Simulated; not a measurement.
# Sr2N4C2, PBE: a self-consistent calculation at fixed positions

Program: an electronic-structure code (development build), plane waves with its own PAW datasets. The cell is disordered. It was generated, and needn't be a real material.

## Input

Lengths are in Å, energies in eV and positions fractional. Keys for the starting density, mixing and convergence are left out.

```yaml
crystal:
  lattice:
    - [5.736611, 1.148585, 1.39148]
    - [-0.410686, 3.888791, 0.075085]
    - [0.113669, 0.37026, 6.73569]
  atoms:
    - { symbol: Sr, position: [0.687007, 0.447498, 0.047004] }
    - { symbol: Sr, position: [0.168792, 0.455278, 0.481312] }
    - { symbol: "N", position: [0.543889, 0.925365, 0.373261] }
    - { symbol: "N", position: [0.971939, 0.007257, 0.257987] }
    - { symbol: "N", position: [0.256048, 0.92006, 0.885599] }
    - { symbol: "N", position: [0.322954, 0.98012, 0.160322] }
    - { symbol: C, position: [0.96022, 0.944268, 0.782278] }
    - { symbol: C, position: [0.768201, 0.964078, 0.557996] }
kpoints:
  mp_grid: { grid: [3, 5, 3], shift: [0.0, 0.5, 0.0] }
magnetization:
  spin_polarized: false
scf:
  occupations: { method: fermi_dirac }
  lower_state_search: "off"
hamiltonian:
  pseudopotentials: { kind: paw }
  xc: pbe
basis:
  ecutwfc: 420
```

## Result

- Free energy: -9109.8302 eV per cell, -1138.7288 eV per atom (its zero depends on the PAW datasets)
- Energy extrapolated to zero smearing: -9109.7036 eV per cell
- Valence electrons: 48
- k-points at the start of the run: 23
- Spin: not polarised

Electrons near each atom are the smooth valence density's integral over a sphere (radii in Å: Sr 1.40, N 1.02, C 1.06). The spheres may overlap, only waves up to 11 Å⁻¹ are summed, and the values aren't ionic charges.

| Atom | Electrons |
|---|---|
| Sr 1 | 7.96 |
| Sr 2 | 8.00 |
| N 3 | 4.33 |
| N 4 | 4.30 |
| N 5 | 4.19 |
| N 6 | 4.32 |
| C 7 | 3.21 |
| C 8 | 3.05 |

Long-wave Fourier components of the smooth valence density, as the integral over the cell of the density times exp(-iG·r), in electrons:

| h k l | d, Å | Re | Im |
|---|---|---|---|
| 0 0 1 | 6.511 | -0.44 | -7.34 |
| 1 0 0 | 5.793 | 2.46 | -1.90 |
| 1 0 1 | 5.000 | -3.70 | 7.31 |
| 0 1 0 | 3.889 | 8.71 | 1.98 |
| 1 0 -1 | 3.870 | -3.72 | -0.94 |
| 0 1 1 | 3.414 | -1.17 | -1.70 |
| 1 1 0 | 3.353 | 1.92 | -3.09 |
| 0 1 -1 | 3.268 | 1.76 | 1.42 |
| 0 0 2 | 3.256 | 3.95 | 1.91 |
| 1 1 1 | 3.240 | 6.54 | -10.2 |
| 1 0 2 | 3.205 | 0.67 | 1.61 |
| 1 -1 0 | 3.118 | -0.53 | -0.73 |
| 2 0 1 | 2.936 | -4.72 | 0.14 |
| 1 -1 1 | 2.924 | 0.96 | -14.0 |

This state isn't known to be the ground state.
